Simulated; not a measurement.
# Pr4Ir8, PBE +U: a self-consistent calculation at fixed positions

Program: an electronic-structure code (development build), plane waves with its own PAW datasets. The cell is a known structure type with other elements put in, at an estimated volume. It was generated, and needn't be a real material.

## Input

Lengths are in Å, energies in eV and positions fractional. Keys for the starting density, mixing and convergence are left out.

```yaml
crystal:
  lattice:
    - [0.0, 3.83158683, 3.83158683]
    - [3.83158683, 0.0, 3.83158683]
    - [7.66317365, 7.66317365, 0.0]
  atoms:
    - { symbol: Pr, position: [0.0, 0.0, 0.0], spin: 2.0 }
    - { symbol: Pr, position: [0.0, 0.0, 0.5], spin: 2.0 }
    - { symbol: Pr, position: [0.25, 0.25, 0.125], spin: 2.0 }
    - { symbol: Pr, position: [0.25, 0.25, 0.625], spin: 2.0 }
    - { symbol: Ir, position: [0.625, 0.625, 0.3125], spin: 1.0 }
    - { symbol: Ir, position: [0.625, 0.625, 0.8125], spin: 1.0 }
    - { symbol: Ir, position: [0.125, 0.625, 0.3125], spin: 1.0 }
    - { symbol: Ir, position: [0.125, 0.625, 0.8125], spin: 1.0 }
    - { symbol: Ir, position: [0.625, 0.625, 0.0625], spin: 1.0 }
    - { symbol: Ir, position: [0.625, 0.625, 0.5625], spin: 1.0 }
    - { symbol: Ir, position: [0.625, 0.125, 0.3125], spin: 1.0 }
    - { symbol: Ir, position: [0.625, 0.125, 0.8125], spin: 1.0 }
kpoints:
  mp_grid: { grid: [4, 4, 2], shift: [0.0, 0.0, 0.0] }
magnetization:
  spin_polarized: true
scf:
  occupations: { method: cold, width: 0.2246 }
hamiltonian:
  pseudopotentials: { kind: paw }
  xc: pbe
  hubbard:
    projectors: all-electron-ortho-atomic
    sites: [{ species: Pr, l: f, u_eff: 4.24 }]
basis:
  ecutwfc: 420
```

## Result

- Free energy: -123226.3950 eV per cell, -10268.8663 eV per atom (its zero depends on the PAW datasets)
- Energy extrapolated to zero smearing: -123226.4031 eV per cell
- Valence electrons: 188
- k-points at the start of the run: 20 (the crystal's symmetry wasn't imposed)
- Spin: collinear
- Total spin moment of the cell: about 8.0 μB

Electrons near each atom are the smooth valence density's integral over a sphere (radii in Å: Pr 1.40, Ir 1.40). The spheres may overlap, only waves up to 11 Å⁻¹ are summed, and the values aren't ionic charges. The spin moments are the program's own, from other spheres that don't overlap.

| Atom | Electrons | Spin moment, μB |
|---|---|---|
| Pr 1 | 10.52 | 2.02 |
| Pr 2 | 10.52 | 2.02 |
| Pr 3 | 10.52 | 2.02 |
| Pr 4 | 10.52 | 2.02 |
| Ir 5 | 16.07 | -0.06 |
| Ir 6 | 16.07 | -0.06 |
| Ir 7 | 16.07 | -0.05 |
| Ir 8 | 16.07 | -0.05 |
| Ir 9 | 16.07 | -0.05 |
| Ir 10 | 16.07 | -0.05 |
| Ir 11 | 16.07 | -0.06 |
| Ir 12 | 16.07 | -0.06 |

Long-wave Fourier components of the smooth valence density, as its integral over the cell times exp(-iG·r), in electrons:

| h k l | d, Å | Re | Im |
|---|---|---|---|
| 1 0 0 | 4.424 | -20.2 | 20.2 |
| 0 1 0 | 4.424 | -20.2 | 20.2 |
| 1 1 2 | 4.424 | -20.2 | -20.2 |
| 0 0 2 | 4.424 | -20.2 | 20.2 |
| 2 1 2 | 2.709 | 18.7 | -0.01 |
| 1 -1 0 | 2.709 | 18.7 | 0.01 |
| 1 2 2 | 2.709 | 18.7 | -0.02 |
| 1 0 -2 | 2.709 | 18.7 | 0.00 |
| 0 1 -2 | 2.709 | 18.7 | -0.01 |
| 1 1 4 | 2.709 | 18.7 | -0.01 |
| 2 2 2 | 2.311 | 27.5 | -27.5 |
| 2 1 0 | 2.311 | 27.5 | 27.5 |
| 1 2 0 | 2.311 | 27.5 | 27.5 |
| 2 0 2 | 2.311 | 27.5 | 27.5 |

This state isn't known to be the ground state. An open f shell has many self-consistent states, and a run often ends in a higher one.
